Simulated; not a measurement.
# Ru2Si2Sm, PBEsol: a self-consistent calculation at fixed positions

Program: an electronic-structure code (development build), plane waves with its own PAW datasets. The cell is a known structure type with other elements put in, then strained and with its atoms displaced. It was generated, and needn't be a real material.

## Input

Lengths are in Å, energies in eV and positions fractional. Keys for the starting density, mixing and convergence are left out.

```yaml
crystal:
  lattice:
    - [-0.048713, 4.001219, -0.024392]
    - [4.1366, -0.048713, 0.034347]
    - [2.003329, 2.005097, -5.121503]
  atoms:
    - { symbol: Ru, position: [0.773415, 0.259487, 0.492284] }
    - { symbol: Ru, position: [0.242139, 0.75393, 0.49778] }
    - { symbol: Si, position: [0.372234, 0.385816, 0.249147] }
    - { symbol: Si, position: [0.616311, 0.636325, 0.743142] }
    - { symbol: Sm, position: [0.008766, 0.00785, 0.002159] }
kpoints:
  mp_grid: { grid: [5, 5, 4], shift: [0.5, 0.0, 0.0] }
magnetization:
  spin_polarized: false
scf:
  occupations: { method: gaussian, width: 0.0808 }
  lower_state_search: "off"
hamiltonian:
  pseudopotentials: { kind: paw }
  xc: pbesol
basis:
  ecutwfc: 420
```

## Result

- Free energy: -21020.0293 eV per cell, -4204.0059 eV per atom (its zero depends on the PAW datasets)
- Energy extrapolated to zero smearing: -21019.9477 eV per cell
- Valence electrons: 56
- k-points at the start of the run: 51
- Spin: not polarised

Electrons near each atom are the smooth valence density's integral over a sphere (radii in Å: Ru 1.40, Si 1.40, Sm 1.40). The spheres may overlap, only waves up to 11 Å⁻¹ are summed, and the values aren't ionic charges.

| Atom | Electrons |
|---|---|
| Ru 1 | 15.44 |
| Ru 2 | 15.43 |
| Si 3 | 3.94 |
| Si 4 | 3.88 |
| Sm 5 | 13.69 |

Long-wave Fourier components of the smooth valence density, as its integral over the cell times exp(-iG·r), in electrons:

| h k l | d, Å | Re | Im |
|---|---|---|---|
| 0 0 1 | 5.126 | -14.3 | -1.01 |
| 0 1 0 | 3.857 | 7.62 | -0.33 |
| 0 1 1 | 3.814 | 8.03 | -0.55 |
| 1 0 1 | 3.741 | 6.16 | -0.84 |
| 1 0 0 | 3.712 | 10.1 | -0.79 |
| 1 -1 0 | 2.910 | -8.40 | 0.31 |
| 1 1 1 | 2.841 | -8.31 | 0.12 |
| 0 1 -1 | 2.655 | 9.24 | -0.42 |
| 0 1 2 | 2.614 | 8.71 | -0.59 |
| 1 0 2 | 2.613 | 9.48 | -0.51 |
| 1 0 -1 | 2.584 | 6.33 | -0.13 |
| 0 0 2 | 2.563 | 22.2 | 0.76 |
| 1 -1 1 | 2.552 | 23.4 | 0.24 |
| 1 -1 -1 | 2.510 | 22.8 | -0.57 |

This state isn't known to be the ground state.
